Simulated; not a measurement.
# TaCr3, r2SCAN: a self-consistent calculation at fixed positions

Program: an electronic-structure code (development build), plane waves with its own PAW datasets. The cell is a known structure type with other elements put in, at an estimated volume. It was generated, and needn't be a real material.

## Input

Lengths are in Å, energies in eV and positions fractional. Keys for the starting density, mixing and convergence are left out.

```yaml
crystal:
  lattice:
    - [0.0, 3.4700296, 0.0]
    - [3.4700296, 0.0, 0.0]
    - [1.7350143, 1.7350143, -3.97828407]
  atoms:
    - { symbol: Ta, position: [0.0, 0.0, 0.0] }
    - { symbol: Cr, position: [0.75, 0.25, 0.5], spin: 3.0 }
    - { symbol: Cr, position: [0.25, 0.75, 0.5], spin: 3.0 }
    - { symbol: Cr, position: [0.5, 0.5, 0.0], spin: -3.0 }
kpoints:
  mp_grid: { grid: [6, 6, 5], shift: [0.5, 0.5, 0.5] }
magnetization:
  spin_polarized: true
scf:
  occupations: { method: fermi_dirac }
hamiltonian:
  pseudopotentials: { kind: paw }
  xc: r2scan
basis:
  ecutwfc: 500
```

## Result

- Free energy: -20089.7111 eV per cell, -5022.4278 eV per atom (its zero depends on the PAW datasets)
- Energy extrapolated to zero smearing: -20089.6464 eV per cell
- Valence electrons: 55
- k-points at the start of the run: 90 (the crystal's symmetry wasn't imposed)
- Spin: collinear
- Total spin moment of the cell: about 0.0 μB

Electrons near each atom are the smooth valence density's integral over a sphere (radii in Å: Ta 1.40, Cr 1.40). The spheres may overlap, only waves up to 11 Å⁻¹ are summed, and the values aren't ionic charges. The spin moments are the program's own, from other spheres that don't overlap.

| Atom | Electrons | Spin moment, μB |
|---|---|---|
| Ta 1 | 11.97 | 0.00 |
| Cr 2 | 14.11 | -1.77 |
| Cr 3 | 14.11 | 1.77 |
| Cr 4 | 14.30 | 0.00 |

Long-wave Fourier components of the smooth valence density, as its integral over the cell times exp(-iG·r), in electrons:

| h k l | d, Å | Re | Im |
|---|---|---|---|
| 0 0 1 | 3.978 | -2.28 | 0.00 |
| 0 1 0 | 3.181 | -2.71 | 0.00 |
| 1 0 0 | 3.181 | -2.71 | 0.00 |
| 0 1 1 | 3.181 | -2.71 | 0.00 |
| 1 0 1 | 3.181 | -2.71 | 0.00 |
| 1 -1 0 | 2.454 | -3.03 | 0.00 |
| 1 1 1 | 2.454 | -3.03 | 0.00 |
| 0 1 -1 | 2.107 | -3.10 | 0.00 |
| 1 0 -1 | 2.107 | -3.10 | 0.00 |
| 0 1 2 | 2.107 | -3.10 | 0.00 |
| 1 0 2 | 2.107 | -3.10 | 0.00 |
| 1 1 0 | 2.088 | 24.4 | 0.00 |
| 1 -1 1 | 2.088 | 24.4 | 0.00 |
| 1 -1 -1 | 2.088 | 24.4 | 0.00 |

This state isn't known to be the ground state.
